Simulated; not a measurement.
# Te3, a composed functional: a self-consistent calculation at fixed positions

Program: an electronic-structure code (development build), plane waves with its own PAW datasets. The cell is a known structure type with other elements put in, then strained and with its atoms displaced. It was generated, and needn't be a real material.

## Input

Lengths are in Å, energies in eV and positions fractional. Keys for the starting density, mixing and convergence are left out.

```yaml
crystal:
  lattice:
    - [0.013039, 3.922755, 3.928117]
    - [3.95541, 0.049659, 3.891497]
    - [3.917509, 3.848234, 0.08756]
  atoms:
    - { symbol: Te, position: [0.244569, 0.218479, 0.273501] }
    - { symbol: Te, position: [0.684026, 0.725559, 0.830003] }
    - { symbol: Te, position: [0.066778, 0.051153, 0.935589] }
kpoints:
  mp_grid: { grid: [2, 2, 3], shift: [0, 0, 0] }
magnetization:
  spin_polarized: false
scf:
  occupations: { method: fermi_dirac }
hamiltonian:
  pseudopotentials: { kind: paw }
  xc: { preset: r2scan0, exx: 0.309 }
basis:
  ecutwfc: 500
```

## Result

The hybrid ran on the mesh above. Its free energy and density were then corrected to a 4×4×4 mesh, by adding the change that an r2SCAN run showed between the two meshes.

- Free energy: -20982.6048 eV per cell, -6994.2016 eV per atom (its zero depends on the PAW datasets)
- Valence electrons: 48
- k-points at the start of the run: 8
- Spin: not polarised

Electrons near each atom are the smooth valence density's integral over a sphere (radii in Å: Te 1.40). The spheres may overlap, only waves up to 11 Å⁻¹ are summed, and the values aren't ionic charges.

| Atom | Electrons |
|---|---|
| Te 1 | 13.90 |
| Te 2 | 13.93 |
| Te 3 | 13.87 |

Long-wave Fourier components of the smooth valence density, as its integral over the cell times exp(-iG·r), in electrons:

| h k l | d, Å | Re | Im |
|---|---|---|---|
| 1 1 1 | 4.544 | 11.3 | -3.99 |
| 1 0 0 | 4.524 | 6.56 | -5.90 |
| 0 1 0 | 4.466 | 12.0 | -3.60 |
| 0 0 1 | 4.409 | 15.1 | 3.23 |
| 0 1 1 | 3.930 | -10.8 | 4.29 |
| 1 1 0 | 3.864 | -12.2 | -16.2 |
| 1 0 1 | 3.859 | -11.2 | 2.11 |
| 2 1 1 | 2.776 | 22.7 | -0.88 |
| 1 2 1 | 2.774 | 23.6 | -1.00 |
| 1 -1 0 | 2.763 | 25.5 | 0.03 |
| 1 1 2 | 2.744 | 25.0 | -3.54 |
| 1 0 -1 | 2.737 | 19.4 | 2.05 |
| 0 1 -1 | 2.688 | 20.8 | 2.36 |
| 1 2 2 | 2.373 | 10.2 | -2.11 |

This state isn't known to be the ground state.
